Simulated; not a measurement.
# Be15O16, PBE: a self-consistent calculation at fixed positions

Program: an electronic-structure code (development build), plane waves with its own PAW datasets. The cell is a crystal's, with a point defect. It was generated, and needn't be a real material.

## Input

Lengths are in Å, energies in eV and positions fractional. Keys for the starting density, mixing and convergence are left out.

```yaml
crystal:
  lattice:
    - [5.3552755, 0.0, 0.0]
    - [-2.67763775, 4.63780463, 0.0]
    - [0.0, 0.0, 8.64876994]
  atoms:
    - { symbol: Be, position: [0.166666667, 0.833333333, 0.5] }
    - { symbol: Be, position: [0.166666667, 0.333333333, 0.0] }
    - { symbol: Be, position: [0.166666667, 0.333333333, 0.5] }
    - { symbol: Be, position: [0.666666667, 0.833333333, 0.0] }
    - { symbol: Be, position: [0.666666667, 0.833333333, 0.5] }
    - { symbol: Be, position: [0.666666667, 0.333333333, 0.0] }
    - { symbol: Be, position: [0.666666667, 0.333333333, 0.5] }
    - { symbol: Be, position: [0.333333333, 0.666666667, 0.25] }
    - { symbol: Be, position: [0.333333333, 0.666666667, 0.75] }
    - { symbol: Be, position: [0.333333333, 0.166666667, 0.25] }
    - { symbol: Be, position: [0.333333333, 0.166666667, 0.75] }
    - { symbol: Be, position: [0.833333333, 0.666666667, 0.25] }
    - { symbol: Be, position: [0.833333333, 0.666666667, 0.75] }
    - { symbol: Be, position: [0.833333333, 0.166666667, 0.25] }
    - { symbol: Be, position: [0.833333333, 0.166666667, 0.75] }
    - { symbol: O, position: [0.166666667, 0.833333333, 0.1895], spin: 0.5 }
    - { symbol: O, position: [0.166666667, 0.833333333, 0.6895] }
    - { symbol: O, position: [0.166666667, 0.333333333, 0.1895] }
    - { symbol: O, position: [0.166666667, 0.333333333, 0.6895] }
    - { symbol: O, position: [0.666666667, 0.833333333, 0.1895] }
    - { symbol: O, position: [0.666666667, 0.833333333, 0.6895] }
    - { symbol: O, position: [0.666666667, 0.333333333, 0.1895] }
    - { symbol: O, position: [0.666666667, 0.333333333, 0.6895] }
    - { symbol: O, position: [0.333333333, 0.666666667, 0.4395] }
    - { symbol: O, position: [0.333333333, 0.666666667, 0.9395], spin: 0.5 }
    - { symbol: O, position: [0.333333333, 0.166666667, 0.4395] }
    - { symbol: O, position: [0.333333333, 0.166666667, 0.9395], spin: 0.5 }
    - { symbol: O, position: [0.833333333, 0.666666667, 0.4395] }
    - { symbol: O, position: [0.833333333, 0.666666667, 0.9395], spin: 0.5 }
    - { symbol: O, position: [0.833333333, 0.166666667, 0.4395] }
    - { symbol: O, position: [0.833333333, 0.166666667, 0.9395] }
kpoints:
  mp_grid: { grid: [4, 4, 2], shift: [0.0, 0.0, 0.5] }
magnetization:
  spin_polarized: true
scf:
  occupations: { method: fermi_dirac, width: 0.0978 }
hamiltonian:
  pseudopotentials: { kind: paw }
  xc: pbe
basis:
  ecutwfc: 420
```

## Result

- Free energy: -10509.4434 eV per cell, -339.0143 eV per atom (its zero depends on the PAW datasets)
- Energy extrapolated to zero smearing: -10509.4156 eV per cell
- Valence electrons: 126
- k-points at the start of the run: 5
- Spin: collinear
- Total spin moment of the cell: about 2.0 μB

Electrons near each atom are the smooth valence density's integral over a sphere (radii in Å: Be 1.31, O 0.95). The spheres may overlap, only waves up to 11 Å⁻¹ are summed, and the values aren't ionic charges. The spin moments are the program's own, from other spheres that don't overlap.

| Atom | Electrons | Spin moment, μB |
|---|---|---|
| Be 1 | 4.64 | 0.00 |
| Be 2 | 4.60 | 0.00 |
| Be 3 | 4.63 | 0.00 |
| Be 4 | 4.60 | 0.00 |
| Be 5 | 4.63 | 0.00 |
| Be 6 | 4.60 | 0.00 |
| Be 7 | 4.63 | 0.00 |
| Be 8 | 4.62 | 0.00 |
| Be 9 | 4.62 | 0.00 |
| Be 10 | 4.62 | 0.00 |
| Be 11 | 4.62 | 0.00 |
| Be 12 | 4.62 | 0.00 |
| Be 13 | 4.62 | 0.00 |
| Be 14 | 4.63 | 0.00 |
| Be 15 | 4.63 | 0.00 |
| O 16 | 5.74 | 0.34 |
| O 17 | 5.95 | 0.02 |
| O 18 | 5.96 | 0.00 |
| O 19 | 5.96 | 0.01 |
| O 20 | 5.96 | 0.00 |
| O 21 | 5.96 | 0.01 |
| O 22 | 5.96 | 0.00 |
| O 23 | 5.96 | 0.01 |
| O 24 | 5.95 | 0.02 |
| O 25 | 5.73 | 0.36 |
| O 26 | 5.95 | 0.02 |
| O 27 | 5.73 | 0.36 |
| O 28 | 5.95 | 0.02 |
| O 29 | 5.73 | 0.36 |
| O 30 | 5.96 | 0.00 |
| O 31 | 5.95 | 0.01 |

Long-wave Fourier components of the smooth valence density, as its integral over the cell times exp(-iG·r), in electrons:

| h k l | d, Å | Re | Im |
|---|---|---|---|
| 0 0 1 | 8.649 | -1.66 | -0.03 |
| 0 1 0 | 4.638 | -0.54 | -1.04 |
| 1 0 0 | 4.638 | -0.54 | 1.04 |
| 1 -1 0 | 4.638 | 0.54 | 1.04 |
| 0 0 2 | 4.324 | -1.12 | -0.12 |
| 0 1 1 | 4.087 | -0.49 | -0.84 |
| 0 1 -1 | 4.087 | -0.43 | -0.92 |
| 1 0 1 | 4.087 | -0.43 | 0.92 |
| 1 0 -1 | 4.087 | -0.49 | 0.84 |
| 1 -1 1 | 4.087 | 0.49 | 0.84 |
| 1 -1 -1 | 4.087 | 0.43 | 0.92 |
| 0 1 2 | 3.163 | -0.23 | -0.50 |
| 0 1 -2 | 3.163 | -0.28 | -0.60 |
| 1 0 2 | 3.163 | -0.28 | 0.60 |

This state isn't known to be the ground state.
